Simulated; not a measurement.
# As4KClO6, a composed functional: a self-consistent calculation at fixed positions

Program: an electronic-structure code (development build), plane waves with its own PAW datasets. The cell is a slab in vacuum. It was generated, and needn't be a real material.

## Input

Lengths are in Å, energies in eV and positions fractional. Keys for the starting density, mixing and convergence are left out.

```yaml
crystal:
  lattice:
    - [9.26047, 0.0, 0.0]
    - [-0.005604, 5.527376, 0.0]
    - [0.0, 0.0, 20.11339311]
  atoms:
    - { symbol: As, position: [0.290025, 0.869684, 0.57739602] }
    - { symbol: As, position: [0.286858, 0.371501, 0.50131074] }
    - { symbol: As, position: [0.706218, 0.902394, 0.56657903] }
    - { symbol: As, position: [0.691235, 0.399402, 0.49072644] }
    - { symbol: K, position: [0.992446, 0.923412, 0.4270418] }
    - { symbol: Cl, position: [0.506164, 0.916143, 0.42793172] }
    - { symbol: O, position: [0.194117, 0.169951, 0.5457013] }
    - { symbol: O, position: [0.183518, 0.603201, 0.53602424] }
    - { symbol: O, position: [0.194539, 0.403011, 0.4331332] }
    - { symbol: O, position: [0.817055, 0.171516, 0.54050786] }
    - { symbol: O, position: [0.796626, 0.412498, 0.42260398] }
    - { symbol: O, position: [0.823929, 0.640511, 0.52959433] }
kpoints:
  mp_grid: { grid: [2, 3, 1], shift: [0.5, 0.5, 0.0] }
magnetization:
  spin_polarized: false
scf:
  occupations: { method: fermi_dirac }
  lower_state_search: "off"
hamiltonian:
  pseudopotentials: { kind: paw }
  xc: { exchange: pbe, correlation: lda }
efield:
  axis: 3
  dipole_correction: true
  amplitude: -0.092
basis:
  ecutwfc: 420
```

## Result

- Free energy: -25675.1836 eV per cell, -2139.5986 eV per atom (its zero depends on the PAW datasets)
- Energy extrapolated to zero smearing: -25675.1002 eV per cell
- Valence electrons: 112
- k-points at the start of the run: 3
- Spin: not polarised

Electrons near each atom are the smooth valence density's integral over a sphere (radii in Å: As 1.40, K 1.40, Cl 1.28, O 0.95). The spheres may overlap, only waves up to 11 Å⁻¹ are summed, and the values aren't ionic charges.

| Atom | Electrons |
|---|---|
| As 1 | 13.83 |
| As 2 | 16.24 |
| As 3 | 14.00 |
| As 4 | 14.75 |
| K 5 | 7.76 |
| Cl 6 | 6.04 |
| O 7 | 5.78 |
| O 8 | 5.70 |
| O 9 | 5.73 |
| O 10 | 5.60 |
| O 11 | 5.65 |
| O 12 | 5.56 |

Long-wave Fourier components of the smooth valence density, as its integral over the cell times exp(-iG·r), in electrons:

| h k l | d, Å | Re | Im |
|---|---|---|---|
| 0 0 1 | 20.113 | -104 | 5.54 |
| 0 0 2 | 10.057 | 83.2 | -10.4 |
| 1 0 0 | 9.261 | -0.88 | -0.18 |
| 1 0 1 | 8.412 | 3.70 | -2.91 |
| 1 0 -1 | 8.412 | -1.95 | 2.77 |
| 1 0 2 | 6.812 | -5.56 | 5.33 |
| 1 0 -2 | 6.812 | 3.69 | -3.97 |
| 0 0 3 | 6.705 | -54.7 | 14.2 |
| 0 1 0 | 5.527 | -0.93 | -2.31 |
| 1 0 3 | 5.431 | 6.07 | -6.12 |
| 1 0 -3 | 5.431 | -3.58 | 3.37 |
| 0 1 1 | 5.330 | -3.59 | 11.6 |
| 0 1 -1 | 5.330 | 9.65 | -4.03 |
| 0 0 4 | 5.028 | 25.4 | -16.5 |

This state isn't known to be the ground state.
